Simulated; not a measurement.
# Ir8Ca3, PBEsol: a self-consistent calculation at fixed positions

Program: an electronic-structure code (development build), plane waves with its own PAW datasets. The cell is disordered. It was generated, and needn't be a real material.

## Input

Lengths are in Å, energies in eV and positions fractional. Keys for the starting density, mixing and convergence are left out.

```yaml
crystal:
  lattice:
    - [5.914341, 0.863145, -0.106209]
    - [-1.428195, 6.676283, 0.339165]
    - [0.281215, 0.376198, 5.466476]
  atoms:
    - { symbol: Ir, position: [0.177442, 0.66773, 0.653928] }
    - { symbol: Ir, position: [0.45018, 0.376887, 0.767794] }
    - { symbol: Ir, position: [0.907473, 0.671232, 0.04329] }
    - { symbol: Ir, position: [0.029674, 0.325099, 0.937537] }
    - { symbol: Ir, position: [0.670122, 0.911205, 0.774543] }
    - { symbol: Ir, position: [0.11355, 0.359909, 0.410232] }
    - { symbol: Ir, position: [0.766513, 0.60451, 0.508402] }
    - { symbol: Ir, position: [0.650018, 0.353544, 0.188365] }
    - { symbol: Ca, position: [0.877232, 0.007831, 0.298037] }
    - { symbol: Ca, position: [0.372724, 0.670917, 0.117442] }
    - { symbol: Ca, position: [0.372992, 0.026997, 0.40653] }
kpoints:
  mp_grid: { grid: [3, 3, 4], shift: [0.5, 0.5, 0.0] }
magnetization:
  spin_polarized: false
scf:
  occupations: { method: fermi_dirac }
  lower_state_search: "off"
hamiltonian:
  pseudopotentials: { kind: paw }
  xc: pbesol
basis:
  ecutwfc: 420
```

## Result

- Free energy: -99766.1060 eV per cell, -9069.6460 eV per atom (its zero depends on the PAW datasets)
- Energy extrapolated to zero smearing: -99765.8664 eV per cell
- Valence electrons: 166
- k-points at the start of the run: 19
- Spin: not polarised

Electrons near each atom are the smooth valence density's integral over a sphere (radii in Å: Ir 1.40, Ca 1.40). The spheres may overlap, only waves up to 11 Å⁻¹ are summed, and the values aren't ionic charges.

| Atom | Electrons |
|---|---|
| Ir 1 | 15.95 |
| Ir 2 | 15.76 |
| Ir 3 | 15.99 |
| Ir 4 | 15.85 |
| Ir 5 | 15.73 |
| Ir 6 | 15.87 |
| Ir 7 | 15.88 |
| Ir 8 | 15.95 |
| Ca 9 | 8.78 |
| Ca 10 | 8.77 |
| Ca 11 | 8.69 |

Long-wave Fourier components of the smooth valence density, as its integral over the cell times exp(-iG·r), in electrons:

| h k l | d, Å | Re | Im |
|---|---|---|---|
| 0 1 0 | 6.780 | -37.4 | 1.64 |
| 1 0 0 | 5.957 | 10.5 | 11.3 |
| 0 0 1 | 5.449 | -1.41 | 4.09 |
| 1 -1 0 | 4.643 | -1.02 | 3.55 |
| 0 1 1 | 4.493 | -15.5 | -5.04 |
| 1 1 0 | 4.324 | -19.4 | 11.3 |
| 1 0 1 | 4.125 | 10.8 | 0.99 |
| 0 1 -1 | 4.038 | 7.93 | -2.09 |
| 1 0 -1 | 3.924 | -4.88 | 17.5 |
| 1 -1 -1 | 3.597 | 10.6 | 1.22 |
| 1 1 1 | 3.577 | -9.89 | -6.27 |
| 1 -1 1 | 3.474 | -13.1 | 5.45 |
| 0 2 0 | 3.390 | -6.94 | 14.0 |
| 1 1 -1 | 3.225 | 24.7 | 12.9 |

This state isn't known to be the ground state.
